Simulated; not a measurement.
# Rb2Ag2Br4, r2SCAN: a self-consistent calculation at fixed positions

Program: an electronic-structure code (development build), plane waves with its own PAW datasets. The cell is a known structure type with other elements put in, then strained and with its atoms displaced. It was generated, and needn't be a real material.

## Input

Lengths are in Å, energies in eV and positions fractional. Keys for the starting density, mixing and convergence are left out.

```yaml
crystal:
  lattice:
    - [-0.051645, 4.605861, -0.05977]
    - [10.1536, -2.415209, -0.120928]
    - [0.090165, 0.077687, -5.765927]
  atoms:
    - { symbol: Rb, position: [0.625895, 0.136237, 0.698072] }
    - { symbol: Rb, position: [0.336674, 0.794235, 0.270558] }
    - { symbol: Ag, position: [0.195285, 0.411268, 0.261227] }
    - { symbol: Ag, position: [0.7506, 0.594457, 0.791893] }
    - { symbol: Br, position: [0.893286, 0.86725, 0.778672] }
    - { symbol: Br, position: [0.078084, 0.162574, 0.24954] }
    - { symbol: Br, position: [0.238689, 0.431098, 0.756421] }
    - { symbol: Br, position: [0.849014, 0.581238, 0.24845] }
kpoints:
  mp_grid: { grid: [4, 2, 3], shift: [0.0, 0.0, 0.5] }
magnetization:
  spin_polarized: false
scf:
  occupations: { method: fermi_dirac, width: 0.0141 }
  lower_state_search: "off"
hamiltonian:
  pseudopotentials: { kind: paw }
  xc: r2scan
basis:
  ecutwfc: 500
```

## Result

- Free energy: -32944.1735 eV per cell, -4118.0217 eV per atom (its zero depends on the PAW datasets)
- Energy extrapolated to zero smearing: -32944.1735 eV per cell
- Valence electrons: 84
- k-points at the start of the run: 14
- Spin: not polarised

Electrons near each atom are the smooth valence density's integral over a sphere (radii in Å: Rb 1.40, Ag 1.40, Br 1.40). The spheres may overlap, only waves up to 11 Å⁻¹ are summed, and the values aren't ionic charges.

| Atom | Electrons |
|---|---|
| Rb 1 | 7.45 |
| Rb 2 | 7.50 |
| Ag 3 | 17.96 |
| Ag 4 | 17.93 |
| Br 5 | 6.10 |
| Br 6 | 6.14 |
| Br 7 | 6.13 |
| Br 8 | 6.20 |

Long-wave Fourier components of the smooth valence density, as its integral over the cell times exp(-iG·r), in electrons:

| h k l | d, Å | Re | Im |
|---|---|---|---|
| 0 1 0 | 10.122 | -26.7 | 1.92 |
| 0 0 1 | 5.762 | 1.38 | -0.95 |
| 0 1 1 | 5.076 | -13.8 | 7.94 |
| 0 2 0 | 5.061 | 9.94 | -3.41 |
| 0 1 -1 | 4.942 | 6.40 | 0.80 |
| 1 -1 0 | 4.511 | 10.3 | 4.89 |
| 1 0 0 | 4.467 | 9.15 | -0.10 |
| 0 2 1 | 3.862 | 21.4 | 2.50 |
| 1 -2 0 | 3.844 | -29.3 | -2.26 |
| 1 1 0 | 3.763 | -20.6 | 0.27 |
| 0 2 -1 | 3.746 | -17.7 | -6.89 |
| 1 0 1 | 3.588 | -30.2 | -3.57 |
| 1 -1 1 | 3.586 | 26.7 | 2.77 |
| 1 -1 -1 | 3.519 | -17.1 | -10.8 |

This state isn't known to be the ground state.
